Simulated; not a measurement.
# Pt4Sn4Hf3Yb, revPBE: a self-consistent calculation at fixed positions

Program: an electronic-structure code (development build), plane waves with its own PAW datasets. The cell is a crystal's, with a point defect. It was generated, and needn't be a real material.

## Input

Lengths are in Å, energies in eV and positions fractional. Keys for the starting density, mixing and convergence are left out.

```yaml
crystal:
  lattice:
    - [-6.271624, 0.004885, -0.002942]
    - [0.002942, -0.016542, 6.285205]
    - [3.132398, 6.282281, 3.127531]
  atoms:
    - { symbol: Pt, position: [0.757667, 0.254816, 0.493439] }
    - { symbol: Pt, position: [0.245894, 0.733331, 0.511404] }
    - { symbol: Pt, position: [0.997549, 0.493105, 0.000654] }
    - { symbol: Pt, position: [0.490406, 0.013526, 0.987227] }
    - { symbol: Sn, position: [0.992459, 0.008952, 0.001492] }
    - { symbol: Sn, position: [0.509415, 0.500036, 0.985344] }
    - { symbol: Sn, position: [0.738251, 0.734348, 0.506365] }
    - { symbol: Sn, position: [0.25253, 0.247633, 0.492616] }
    - { symbol: Hf, position: [0.884825, 0.108364, 0.25959] }
    - { symbol: Yb, position: [0.367329, 0.630325, 0.241223] }
    - { symbol: Hf, position: [0.634492, 0.888571, 0.741762] }
    - { symbol: Hf, position: [0.132609, 0.373668, 0.757098] }
kpoints:
  mp_grid: { grid: [3, 3, 3], shift: [0.5, 0.0, 0.5] }
magnetization:
  spin_polarized: false
scf:
  occupations: { method: gaussian, width: 0.1604 }
  lower_state_search: "off"
hamiltonian:
  pseudopotentials: { kind: paw }
  xc: revpbe
basis:
  ecutwfc: 420
```

## Result

- Free energy: -135247.0839 eV per cell, -11270.5903 eV per atom (its zero depends on the PAW datasets)
- Energy extrapolated to zero smearing: -135247.0213 eV per cell
- Valence electrons: 230
- k-points at the start of the run: 14
- Spin: not polarised

Electrons near each atom are the smooth valence density's integral over a sphere (radii in Å: Pt 1.40, Sn 1.40, Hf 1.40, Yb 1.40). The spheres may overlap, only waves up to 11 Å⁻¹ are summed, and the values aren't ionic charges.

| Atom | Electrons |
|---|---|
| Pt 1 | 17.08 |
| Pt 2 | 17.11 |
| Pt 3 | 17.09 |
| Pt 4 | 17.09 |
| Sn 5 | 12.59 |
| Sn 6 | 12.51 |
| Sn 7 | 12.54 |
| Sn 8 | 12.54 |
| Hf 9 | 24.32 |
| Yb 10 | 22.54 |
| Hf 11 | 24.31 |
| Hf 12 | 24.39 |

Long-wave Fourier components of the smooth valence density, as its integral over the cell times exp(-iG·r), in electrons:

| h k l | d, Å | Re | Im |
|---|---|---|---|
| 0 0 1 | 6.293 | -0.41 | 4.35 |
| 0 1 0 | 5.635 | 1.61 | -3.24 |
| 1 0 0 | 5.617 | 3.21 | 0.11 |
| 0 1 1 | 5.611 | -0.46 | -4.09 |
| 1 0 -1 | 5.610 | -0.31 | 2.30 |
| 1 -1 -1 | 4.441 | 1.46 | -0.34 |
| 1 1 0 | 4.437 | -1.26 | 2.84 |
| 1 -1 0 | 3.637 | -10.4 | 75.6 |
| 1 1 -1 | 3.631 | -10.3 | 75.4 |
| 1 1 1 | 3.622 | -15.4 | -75.9 |
| 1 -1 -2 | 3.620 | -15.4 | -76.9 |
| 0 1 -1 | 3.498 | -0.79 | -0.38 |
| 1 0 1 | 3.490 | -0.40 | -6.50 |
| 1 0 -2 | 3.485 | -0.61 | -0.61 |

This state isn't known to be the ground state.
